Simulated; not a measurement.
# SnLiMgPd, r2SCAN: a self-consistent calculation at fixed positions

Program: an electronic-structure code (development build), plane waves with its own PAW datasets. The cell is a slab in vacuum. It was generated, and needn't be a real material.

## Input

Lengths are in Å, energies in eV and positions fractional. Keys for the starting density, mixing and convergence are left out.

```yaml
crystal:
  lattice:
    - [4.451653, 0.0, 0.0]
    - [2.354142, -3.961211, 0.0]
    - [0.0, 0.0, 19.65716162]
  atoms:
    - { symbol: Sn, position: [0.180863, 0.258045, 0.52461066] }
    - { symbol: Li, position: [0.876522, 0.877842, 0.47848871] }
    - { symbol: Mg, position: [0.543038, 0.533271, 0.43241238] }
    - { symbol: Pd, position: [0.55072, 0.568264, 0.56758762] }
kpoints:
  mp_grid: { grid: [5, 5, 1], shift: [0.0, 0.5, 0.0] }
magnetization:
  spin_polarized: false
scf:
  occupations: { method: fermi_dirac }
  lower_state_search: "off"
hamiltonian:
  pseudopotentials: { kind: paw }
  xc: r2scan
efield:
  axis: 3
  dipole_correction: true
basis:
  ecutwfc: 500
```

## Result

- Free energy: -15154.9272 eV per cell, -3788.7318 eV per atom (its zero depends on the PAW datasets)
- Energy extrapolated to zero smearing: -15154.8902 eV per cell
- Valence electrons: 45
- k-points at the start of the run: 13
- Spin: not polarised

Electrons near each atom are the smooth valence density's integral over a sphere (radii in Å: Sn 1.40, Li 1.40, Mg 1.40, Pd 1.40). The spheres may overlap, only waves up to 11 Å⁻¹ are summed, and the values aren't ionic charges.

| Atom | Electrons |
|---|---|
| Sn 1 | 12.31 |
| Li 2 | 2.80 |
| Mg 3 | 8.81 |
| Pd 4 | 17.24 |

Long-wave Fourier components of the smooth valence density, as its integral over the cell times exp(-iG·r), in electrons:

| h k l | d, Å | Re | Im |
|---|---|---|---|
| 0 0 1 | 19.657 | -41.8 | 5.02 |
| 0 0 2 | 9.829 | 33.0 | -9.09 |
| 0 0 3 | 6.552 | -20.9 | 11.5 |
| 0 0 4 | 4.914 | 8.27 | -11.9 |
| 0 1 0 | 3.961 | -19.2 | -1.12 |
| 1 1 0 | 3.934 | 7.86 | -14.6 |
| 0 0 5 | 3.931 | 2.44 | 10.7 |
| 0 1 1 | 3.883 | 17.3 | -0.70 |
| 0 1 -1 | 3.883 | 17.3 | 3.91 |
| 1 1 1 | 3.858 | -3.27 | 13.3 |
| 1 1 -1 | 3.858 | -9.67 | 13.4 |
| 1 0 0 | 3.827 | -14.7 | -1.06 |
| 1 0 1 | 3.756 | 13.5 | -0.36 |
| 1 0 -1 | 3.756 | 12.4 | 3.32 |

This state isn't known to be the ground state.
